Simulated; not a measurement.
# B2Pd6Nd2, PBE: a self-consistent calculation at fixed positions

Program: an electronic-structure code (development build), plane waves with its own PAW datasets. The cell is strained, with displaced atoms. It was generated, and needn't be a real material.

## Input

Lengths are in Å, energies in eV and positions fractional. Keys for the starting density, mixing and convergence are left out.

```yaml
crystal:
  lattice:
    - [4.190722, -0.006112, -4.232963]
    - [0.007081, 4.197791, 0.013193]
    - [4.130392, 0.020273, 4.172633]
  atoms:
    - { symbol: B, position: [0.000573, 0.45836, 0.479096] }
    - { symbol: B, position: [0.484215, 0.493268, 0.982667] }
    - { symbol: Pd, position: [0.272165, 0.507106, 0.752276] }
    - { symbol: Pd, position: [0.793382, 0.463574, 0.266373] }
    - { symbol: Pd, position: [0.974509, 0.980852, 0.481879] }
    - { symbol: Pd, position: [0.5112, 0.041687, 0.996455] }
    - { symbol: Pd, position: [0.248393, 0.46716, 0.252179] }
    - { symbol: Pd, position: [0.768538, 0.51412, 0.74357] }
    - { symbol: Nd, position: [0.02907, 0.011459, 0.974548] }
    - { symbol: Nd, position: [0.498882, 0.004262, 0.507319] }
kpoints:
  mp_grid: { grid: [3, 4, 3], shift: [0.5, 0.0, 0.5] }
magnetization:
  spin_polarized: false
scf:
  occupations: { method: fermi_dirac }
  lower_state_search: "off"
hamiltonian:
  pseudopotentials: { kind: paw }
  xc: pbe
basis:
  ecutwfc: 420
```

## Result

- Free energy: -56809.7973 eV per cell, -5680.9797 eV per atom (its zero depends on the PAW datasets)
- Energy extrapolated to zero smearing: -56809.1777 eV per cell
- Valence electrons: 142
- k-points at the start of the run: 19
- Spin: not polarised

Electrons near each atom are the smooth valence density's integral over a sphere (radii in Å: B 1.15, Pd 1.40, Nd 1.40). The spheres may overlap, only waves up to 11 Å⁻¹ are summed, and the values aren't ionic charges.

| Atom | Electrons |
|---|---|
| B 1 | 3.96 |
| B 2 | 3.55 |
| Pd 3 | 17.83 |
| Pd 4 | 17.86 |
| Pd 5 | 17.73 |
| Pd 6 | 17.71 |
| Pd 7 | 17.72 |
| Pd 8 | 17.61 |
| Nd 9 | 11.72 |
| Nd 10 | 11.70 |

Long-wave Fourier components of the smooth valence density, as its integral over the cell times exp(-iG·r), in electrons:

| h k l | d, Å | Re | Im |
|---|---|---|---|
| 1 0 0 | 5.956 | 3.77 | 0.77 |
| 0 0 1 | 5.871 | -2.29 | 0.85 |
| 1 0 -1 | 4.202 | -14.5 | 0.64 |
| 0 1 0 | 4.198 | -14.0 | -7.80 |
| 1 0 1 | 4.160 | -14.7 | -10.7 |
| 1 -1 0 | 3.434 | -2.57 | -1.21 |
| 1 1 0 | 3.428 | -3.60 | 5.52 |
| 0 1 1 | 3.426 | -5.58 | -4.69 |
| 0 1 -1 | 3.404 | 8.27 | -4.34 |
| 1 -1 -1 | 2.979 | -8.41 | -5.49 |
| 2 0 0 | 2.978 | -6.19 | 11.8 |
| 1 1 -1 | 2.961 | -6.74 | -1.19 |
| 1 1 1 | 2.960 | -6.30 | 3.39 |
| 1 -1 1 | 2.950 | -5.27 | 1.64 |

This state isn't known to be the ground state.
